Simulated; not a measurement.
# Rh5Fe5, PBE: a self-consistent calculation at fixed positions

Program: an electronic-structure code (development build), plane waves with its own PAW datasets. The cell is a slab in vacuum. It was generated, and needn't be a real material.

## Input

Lengths are in Å, energies in eV and positions fractional. Keys for the starting density, mixing and convergence are left out.

```yaml
crystal:
  lattice:
    - [3.126275, 0.0, 0.0]
    - [-0.013494, -3.060094, 0.0]
    - [0.0, 0.0, 25.43107]
  atoms:
    - { symbol: Rh, position: [0.483281, 0.523919, 0.088137] }
    - { symbol: Rh, position: [0.511381, 0.529404, 0.204783] }
    - { symbol: Rh, position: [0.448975, 0.537233, 0.331948] }
    - { symbol: Rh, position: [0.490356, 0.550596, 0.448547] }
    - { symbol: Rh, position: [0.496584, 0.514553, 0.573043] }
    - { symbol: Fe, position: [0.976989, 0.99616, 0.028464] }
    - { symbol: Fe, position: [0.969839, 0.018826, 0.148529] }
    - { symbol: Fe, position: [0.006676, 0.053917, 0.264614] }
    - { symbol: Fe, position: [0.016981, 0.057274, 0.386032] }
    - { symbol: Fe, position: [0.952659, 0.001549, 0.513647] }
kpoints:
  mp_grid: { grid: [6, 6, 1], shift: [0.0, 0.5, 0.0] }
magnetization:
  spin_polarized: false
scf:
  occupations: { method: fermi_dirac }
  lower_state_search: "off"
hamiltonian:
  pseudopotentials: { kind: paw }
  xc: pbe
basis:
  ecutwfc: 420
```

## Result

- Free energy: -54407.6214 eV per cell, -5440.7621 eV per atom (its zero depends on the PAW datasets)
- Energy extrapolated to zero smearing: -54406.9830 eV per cell
- Valence electrons: 165
- k-points at the start of the run: 18
- Spin: not polarised

Electrons near each atom are the smooth valence density's integral over a sphere (radii in Å: Rh 1.40, Fe 1.40). The spheres may overlap, only waves up to 11 Å⁻¹ are summed, and the values aren't ionic charges.

| Atom | Electrons |
|---|---|
| Rh 1 | 16.12 |
| Rh 2 | 16.19 |
| Rh 3 | 16.15 |
| Rh 4 | 16.06 |
| Rh 5 | 15.90 |
| Fe 6 | 15.19 |
| Fe 7 | 15.62 |
| Fe 8 | 15.45 |
| Fe 9 | 15.64 |
| Fe 10 | 15.45 |

Long-wave Fourier components of the smooth valence density, as the integral over the cell of the density times exp(-iG·r), in electrons:

| h k l | d, Å | Re | Im |
|---|---|---|---|
| 0 0 1 | 25.431 | -24.6 | -78.2 |
| 0 0 2 | 12.716 | 20.5 | -17.4 |
| 0 0 3 | 8.477 | -13.2 | -9.62 |
| 0 0 4 | 6.358 | 2.62 | -19.5 |
| 0 0 5 | 5.086 | 5.04 | 3.43 |
| 0 0 6 | 4.239 | -3.65 | -17.9 |
| 0 0 7 | 3.633 | 3.80 | -3.88 |
| 0 0 8 | 3.179 | -1.99 | -4.20 |
| 1 0 0 | 3.126 | 2.91 | 0.82 |
| 1 0 1 | 3.103 | 7.65 | -3.18 |
| 1 0 -1 | 3.103 | 12.7 | 7.82 |
| 0 1 0 | 3.060 | 3.11 | 1.44 |
| 0 1 1 | 3.038 | 7.98 | -5.06 |
| 0 1 -1 | 3.038 | 11.9 | 4.25 |

This state isn't known to be the ground state. Spin polarisation was switched off, and a magnetic state may lie much lower.
